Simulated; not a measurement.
# Br6C2H2, PBE: a self-consistent calculation at fixed positions

Program: an electronic-structure code (development build), plane waves with its own PAW datasets. The cell is strained, with displaced atoms. It was generated, and needn't be a real material.

## Input

Lengths are in Å, energies in eV and positions fractional. Keys for the starting density, mixing and convergence are left out.

```yaml
crystal:
  lattice:
    - [3.007812, 5.20053, -0.183217]
    - [-3.154152, 5.28502, -0.021609]
    - [-0.186199, -0.13625, 7.307588]
  atoms:
    - { symbol: Br, position: [0.687169, 0.947655, 0.004602] }
    - { symbol: Br, position: [0.074156, 0.639851, 0.504481] }
    - { symbol: Br, position: [0.372384, 0.703756, 0.013573] }
    - { symbol: Br, position: [0.321601, 0.057467, 0.507281] }
    - { symbol: Br, position: [0.932962, 0.372876, 0.000945] }
    - { symbol: Br, position: [0.629174, 0.301462, 0.492815] }
    - { symbol: C, position: [0.667477, 0.673898, 0.091594] }
    - { symbol: C, position: [0.345472, 0.323451, 0.583564] }
    - { symbol: H, position: [0.682478, 0.65926, 0.233343] }
    - { symbol: H, position: [0.334668, 0.348051, 0.729163] }
kpoints:
  mp_grid: { grid: [4, 4, 3], shift: [0.0, 0.0, 0.5] }
magnetization:
  spin_polarized: false
scf:
  occupations: { method: fermi_dirac }
  lower_state_search: "off"
hamiltonian:
  pseudopotentials: { kind: paw }
  xc: pbe
basis:
  ecutwfc: 420
```

## Result

- Free energy: -17230.6702 eV per cell, -1723.0670 eV per atom (its zero depends on the PAW datasets)
- Energy extrapolated to zero smearing: -17230.6702 eV per cell
- Valence electrons: 52
- k-points at the start of the run: 26
- Spin: not polarised

Electrons near each atom are the smooth valence density's integral over a sphere (radii in Å: Br 1.40, C 1.06, H 0.66). The spheres may overlap, only waves up to 11 Å⁻¹ are summed, and the values aren't ionic charges.

| Atom | Electrons |
|---|---|
| Br 1 | 6.28 |
| Br 2 | 6.25 |
| Br 3 | 6.46 |
| Br 4 | 6.38 |
| Br 5 | 6.22 |
| Br 6 | 6.37 |
| C 7 | 4.43 |
| C 8 | 4.40 |
| H 9 | 0.95 |
| H 10 | 0.89 |

Long-wave Fourier components of the smooth valence density, as its integral over the cell times exp(-iG·r), in electrons:

| h k l | d, Å | Re | Im |
|---|---|---|---|
| 0 0 1 | 7.296 | -0.12 | -0.70 |
| 0 1 0 | 5.375 | -4.20 | 0.19 |
| 1 0 0 | 5.240 | -6.20 | 0.13 |
| 1 1 0 | 5.238 | -4.97 | 0.48 |
| 1 0 -1 | 4.392 | -3.62 | 9.74 |
| 0 1 1 | 4.382 | 4.06 | 9.83 |
| 1 1 -1 | 4.337 | 3.39 | -10.3 |
| 0 1 -1 | 4.275 | -4.10 | 9.19 |
| 1 1 1 | 4.178 | -4.22 | -10.6 |
| 1 0 1 | 4.132 | 4.48 | 9.97 |
| 0 0 2 | 3.648 | 23.3 | -6.48 |
| 1 0 -2 | 3.088 | -1.14 | -2.54 |
| 1 -1 0 | 3.077 | -2.97 | -0.43 |
| 1 2 0 | 3.076 | -1.74 | 0.36 |

This state isn't known to be the ground state.
